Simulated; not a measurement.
# Bi2Cd2I2Se4, B3LYP: a self-consistent calculation at fixed positions

Program: an electronic-structure code (development build), plane waves with its own PAW datasets. The cell matches entry 4001496 of the Crystallography Open Database, at 1.006 times its volume per atom.

## Input

Lengths are in Å, energies in eV and positions fractional. Keys for the starting density, mixing and convergence are left out.

```yaml
crystal:
  lattice:
    - [0.0, 4.200835, 0.0]
    - [6.843894, -2.100418, 0.0]
    - [0.15688, 0.0, -10.213281]
  atoms:
    - { symbol: Bi, position: [0.28679, 0.57358, 0.31286] }
    - { symbol: Bi, position: [0.71321, 0.42642, 0.68714] }
    - { symbol: Cd, position: [0.0, 0.0, 0.5] }
    - { symbol: Cd, position: [0.0, 0.0, 0.0] }
    - { symbol: I, position: [0.36088, 0.72176, 0.9234] }
    - { symbol: I, position: [0.63912, 0.27824, 0.0766] }
    - { symbol: Se, position: [0.92128, 0.84256, 0.25835] }
    - { symbol: Se, position: [0.07872, 0.15744, 0.74165] }
    - { symbol: Se, position: [0.35803, 0.71606, 0.55798] }
    - { symbol: Se, position: [0.64197, 0.28394, 0.44202] }
kpoints:
  mp_grid: { grid: [3, 2, 1], shift: [0, 0, 0] }
magnetization:
  spin_polarized: false
scf:
  occupations: { method: gaussian, width: 0.0428 }
hamiltonian:
  pseudopotentials: { kind: paw }
  xc: b3lyp
basis:
  ecutwfc: 420
```

## Result

The hybrid ran on the mesh above. Its free energy and density were then corrected to a 5×3×2 mesh, by adding the change that a BLYP run showed between the two meshes.

- Free energy: -78338.5414 eV per cell, -7833.8541 eV per atom (its zero depends on the PAW datasets)
- Valence electrons: 168
- k-points at the start of the run: 4
- Spin: not polarised

Electrons near each atom are the smooth valence density's integral over a sphere (radii in Å: Bi 1.40, Cd 1.40, I 1.40, Se 1.40). The spheres may overlap, only waves up to 11 Å⁻¹ are summed, and the values aren't ionic charges.

| Atom | Electrons |
|---|---|
| Bi 1 | 12.65 |
| Bi 2 | 12.65 |
| Cd 3 | 18.62 |
| Cd 4 | 18.59 |
| I 5 | 15.14 |
| I 6 | 15.14 |
| Se 7 | 15.04 |
| Se 8 | 15.04 |
| Se 9 | 15.03 |
| Se 10 | 15.03 |

Long-wave Fourier components of the smooth valence density, as its integral over the cell times exp(-iG·r), in electrons:

| h k l | d, Å | Re | Im |
|---|---|---|---|
| 0 0 1 | 10.213 | -12.5 | 0.00 |
| 0 1 0 | 6.843 | 18.1 | 0.00 |
| 0 1 1 | 5.726 | 19.1 | 0.00 |
| 0 1 -1 | 5.645 | -1.97 | 0.00 |
| 0 0 2 | 5.107 | 27.1 | 0.00 |
| 0 1 2 | 4.123 | 11.4 | 0.00 |
| 0 1 -2 | 4.063 | 35.9 | 0.00 |
| 1 -1 0 | 4.016 | 17.2 | 0.00 |
| 1 0 0 | 4.016 | 17.1 | 0.00 |
| 1 0 1 | 3.743 | 11.3 | 0.00 |
| 1 -1 -1 | 3.743 | 11.3 | 0.00 |
| 1 0 -1 | 3.732 | -8.56 | 0.00 |
| 1 -1 1 | 3.732 | -8.56 | 0.00 |
| 0 2 0 | 3.421 | -12.2 | 0.00 |

This state isn't known to be the ground state.
